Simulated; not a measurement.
# SnB2F6Mg, r2SCAN: a self-consistent calculation at fixed positions

Program: an electronic-structure code (development build), plane waves with its own PAW datasets. The cell is a known structure type with other elements put in, at an estimated volume. It was generated, and needn't be a real material.

## Input

Lengths are in Å, energies in eV and positions fractional. Keys for the starting density, mixing and convergence are left out.

```yaml
crystal:
  lattice:
    - [2.493013, 4.318023, 0.0]
    - [-2.493013, 4.318023, 0.0]
    - [-2.493013, 1.439337, 5.271681]
  atoms:
    - { symbol: Sn, position: [0.5, 0.0, 0.5] }
    - { symbol: B, position: [0.27, 0.46, 0.81] }
    - { symbol: B, position: [0.73, 0.54, 0.19] }
    - { symbol: F, position: [0.524, 0.243, 0.735] }
    - { symbol: F, position: [0.233, 0.789, 0.735] }
    - { symbol: F, position: [0.978, 0.498, 0.735] }
    - { symbol: F, position: [0.476, 0.757, 0.265] }
    - { symbol: F, position: [0.767, 0.211, 0.265] }
    - { symbol: F, position: [0.022, 0.502, 0.265] }
    - { symbol: Mg, position: [0.0, 0.0, 0.0] }
kpoints:
  mp_grid: { grid: [4, 5, 4], shift: [0.5, 0.0, 0.5] }
magnetization:
  spin_polarized: false
scf:
  occupations: { method: fermi_dirac }
  lower_state_search: "off"
hamiltonian:
  pseudopotentials: { kind: paw }
  xc: r2scan
basis:
  ecutwfc: 500
```

## Result

- Free energy: -13132.9761 eV per cell, -1313.2976 eV per atom (its zero depends on the PAW datasets)
- Energy extrapolated to zero smearing: -13132.9573 eV per cell
- Valence electrons: 72
- k-points at the start of the run: 40
- Spin: not polarised

Electrons near each atom are the smooth valence density's integral over a sphere (radii in Å: Sn 1.40, B 1.15, F 0.96, Mg 1.40). The spheres may overlap, only waves up to 11 Å⁻¹ are summed, and the values aren't ionic charges.

| Atom | Electrons |
|---|---|
| Sn 1 | 12.29 |
| B 2 | 4.94 |
| B 3 | 4.94 |
| F 4 | 6.88 |
| F 5 | 6.88 |
| F 6 | 6.88 |
| F 7 | 6.88 |
| F 8 | 6.88 |
| F 9 | 6.88 |
| Mg 10 | 8.74 |

Long-wave Fourier components of the smooth valence density, as its integral over the cell times exp(-iG·r), in electrons:

| h k l | d, Å | Re | Im |
|---|---|---|---|
| 0 0 1 | 5.272 | -4.36 | 0.00 |
| 1 0 0 | 4.166 | -1.71 | 0.00 |
| 1 1 0 | 4.166 | -1.71 | 0.00 |
| 0 1 1 | 4.166 | -1.71 | 0.00 |
| 0 1 0 | 3.790 | 5.52 | 0.00 |
| 1 1 1 | 3.790 | 5.52 | 0.00 |
| 1 0 -1 | 3.790 | 5.52 | 0.00 |
| 0 1 2 | 2.916 | 23.8 | 0.00 |
| 1 0 1 | 2.916 | 23.8 | 0.00 |
| 1 1 -1 | 2.916 | 23.8 | 0.00 |
| 0 0 2 | 2.636 | -16.4 | 0.00 |
| 0 1 -1 | 2.552 | -1.51 | 0.00 |
| 1 1 2 | 2.552 | -1.51 | 0.00 |
| 1 0 -2 | 2.552 | -1.51 | 0.00 |

This state isn't known to be the ground state.
